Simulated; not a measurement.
# Ni2LuP2, r2SCAN: a self-consistent calculation at fixed positions

Program: an electronic-structure code (development build), plane waves with its own PAW datasets. The cell is a known structure type with other elements put in, at an estimated volume. It was generated, and needn't be a real material.

## Input

Lengths are in Å, energies in eV and positions fractional. Keys for the starting density, mixing and convergence are left out.

```yaml
crystal:
  lattice:
    - [0.0, 3.802213, 0.0]
    - [3.802213, 0.0, 0.0]
    - [1.901107, 1.901107, -4.561395]
  atoms:
    - { symbol: Ni, position: [0.75, 0.25, 0.5] }
    - { symbol: Ni, position: [0.25, 0.75, 0.5] }
    - { symbol: Lu, position: [0.0, 0.0, 0.0] }
    - { symbol: P, position: [0.375, 0.375, 0.25] }
    - { symbol: P, position: [0.625, 0.625, 0.75] }
kpoints:
  mp_grid: { grid: [5, 5, 4], shift: [0.5, 0.5, 0.0] }
magnetization:
  spin_polarized: false
scf:
  occupations: { method: fermi_dirac }
  lower_state_search: "off"
hamiltonian:
  pseudopotentials: { kind: paw }
  xc: r2scan
basis:
  ecutwfc: 500
```

## Result

- Free energy: -27957.7985 eV per cell, -5591.5597 eV per atom (its zero depends on the PAW datasets)
- Energy extrapolated to zero smearing: -27957.7768 eV per cell
- Valence electrons: 71
- k-points at the start of the run: 33
- Spin: not polarised

Electrons near each atom are the smooth valence density's integral over a sphere (radii in Å: Ni 1.38, Lu 1.40, P 1.39). The spheres may overlap, only waves up to 11 Å⁻¹ are summed, and the values aren't ionic charges.

| Atom | Electrons |
|---|---|
| Ni 1 | 18.49 |
| Ni 2 | 18.49 |
| Lu 3 | 23.01 |
| P 4 | 5.33 |
| P 5 | 5.33 |

Long-wave Fourier components of the smooth valence density, as its integral over the cell times exp(-iG·r), in electrons:

| h k l | d, Å | Re | Im |
|---|---|---|---|
| 0 0 1 | 4.561 | -10.9 | 0.00 |
| 0 1 0 | 3.510 | 15.3 | 0.00 |
| 0 1 1 | 3.510 | 15.3 | 0.00 |
| 1 0 0 | 3.510 | 15.3 | 0.00 |
| 1 0 1 | 3.510 | 15.3 | 0.00 |
| 1 1 1 | 2.689 | -7.16 | 0.00 |
| 1 -1 0 | 2.689 | -7.15 | 0.00 |
| 0 1 2 | 2.375 | 15.9 | 0.00 |
| 0 1 -1 | 2.375 | 15.9 | 0.00 |
| 1 0 2 | 2.375 | 15.9 | 0.00 |
| 1 0 -1 | 2.375 | 15.9 | 0.00 |
| 1 1 0 | 2.316 | 37.9 | 0.00 |
| 1 1 2 | 2.316 | 37.9 | 0.00 |
| 1 -1 1 | 2.316 | 37.9 | 0.00 |

This state isn't known to be the ground state.
